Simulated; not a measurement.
# Sn4Cu4La2, a composed functional +U: a self-consistent calculation at fixed positions

Program: an electronic-structure code (development build), plane waves with its own PAW datasets. The cell is strained, with displaced atoms. It was generated, and needn't be a real material.

## Input

Lengths are in Å, energies in eV and positions fractional. Keys for the starting density, mixing and convergence are left out.

```yaml
crystal:
  lattice:
    - [4.398559, -0.174534, -0.100555]
    - [-0.174534, 4.523865, 0.020364]
    - [-0.236722, 0.04794, 10.881219]
  atoms:
    - { symbol: Sn, position: [0.025709, 0.486896, 0.876861] }
    - { symbol: Sn, position: [0.553227, 0.954699, 0.108479] }
    - { symbol: Cu, position: [0.987821, 0.518575, 0.637413] }
    - { symbol: Cu, position: [0.555211, 0.019846, 0.359758] }
    - { symbol: La, position: [0.007774, 0.521497, 0.217022] }
    - { symbol: La, position: [0.510215, 0.977268, 0.772771] }
    - { symbol: Sn, position: [0.043026, 0.985887, 0.506197] }
    - { symbol: Sn, position: [0.544235, 0.514183, 0.499177] }
    - { symbol: Cu, position: [0.029719, 0.014641, 0.979894] }
    - { symbol: Cu, position: [0.448951, 0.522572, 0.001459] }
kpoints:
  mp_grid: { grid: [4, 4, 2], shift: [0.0, 0.5, 0.5] }
magnetization:
  spin_polarized: false
scf:
  occupations: { method: gaussian, width: 0.1168 }
  lower_state_search: "off"
hamiltonian:
  pseudopotentials: { kind: paw }
  xc: { exchange: r2scan, correlation: pbe }
  hubbard:
    projectors: all-electron-ortho-atomic
    sites: [{ species: La, l: d, u_eff: 1.04 }]
basis:
  ecutwfc: 500
```

## Result

- Free energy: -63204.8902 eV per cell, -6320.4890 eV per atom (its zero depends on the PAW datasets)
- Energy extrapolated to zero smearing: -63204.8800 eV per cell
- Valence electrons: 154
- k-points at the start of the run: 16
- Spin: not polarised

Electrons near each atom are the smooth valence density's integral over a sphere (radii in Å: Sn 1.40, Cu 1.40, La 1.40). The spheres may overlap, only waves up to 11 Å⁻¹ are summed, and the values aren't ionic charges.

| Atom | Electrons |
|---|---|
| Sn 1 | 12.64 |
| Sn 2 | 12.57 |
| Cu 3 | 18.71 |
| Cu 4 | 18.51 |
| La 5 | 8.11 |
| La 6 | 8.14 |
| Sn 7 | 12.33 |
| Sn 8 | 12.34 |
| Cu 9 | 18.77 |
| Cu 10 | 18.95 |

Eigenvalues of the Hubbard occupation matrices (for one spin):

- La 5 5d: 0.17 0.21 0.22 0.24 0.27
- La 6 5d: 0.17 0.21 0.22 0.26 0.28

Long-wave Fourier components of the smooth valence density, as its integral over the cell times exp(-iG·r), in electrons:

| h k l | d, Å | Re | Im |
|---|---|---|---|
| 0 0 1 | 10.873 | 9.91 | 3.44 |
| 0 0 2 | 5.436 | 39.5 | 2.46 |
| 0 1 0 | 4.513 | -0.29 | 6.60 |
| 1 0 0 | 4.385 | 1.97 | 0.57 |
| 0 1 1 | 4.178 | -0.32 | -22.9 |
| 0 1 -1 | 4.159 | 0.65 | 24.9 |
| 1 0 -1 | 4.131 | -6.74 | -39.4 |
| 1 0 1 | 4.006 | 6.07 | 17.1 |
| 0 0 3 | 3.624 | 22.7 | 5.03 |
| 1 0 -2 | 3.489 | -1.61 | 3.79 |
| 0 1 2 | 3.483 | 7.96 | 21.0 |
| 0 1 -2 | 3.462 | -7.07 | -17.5 |
| 1 0 2 | 3.342 | -0.32 | -20.2 |
| 1 -1 0 | 3.275 | -8.68 | 8.84 |

This state isn't known to be the ground state.
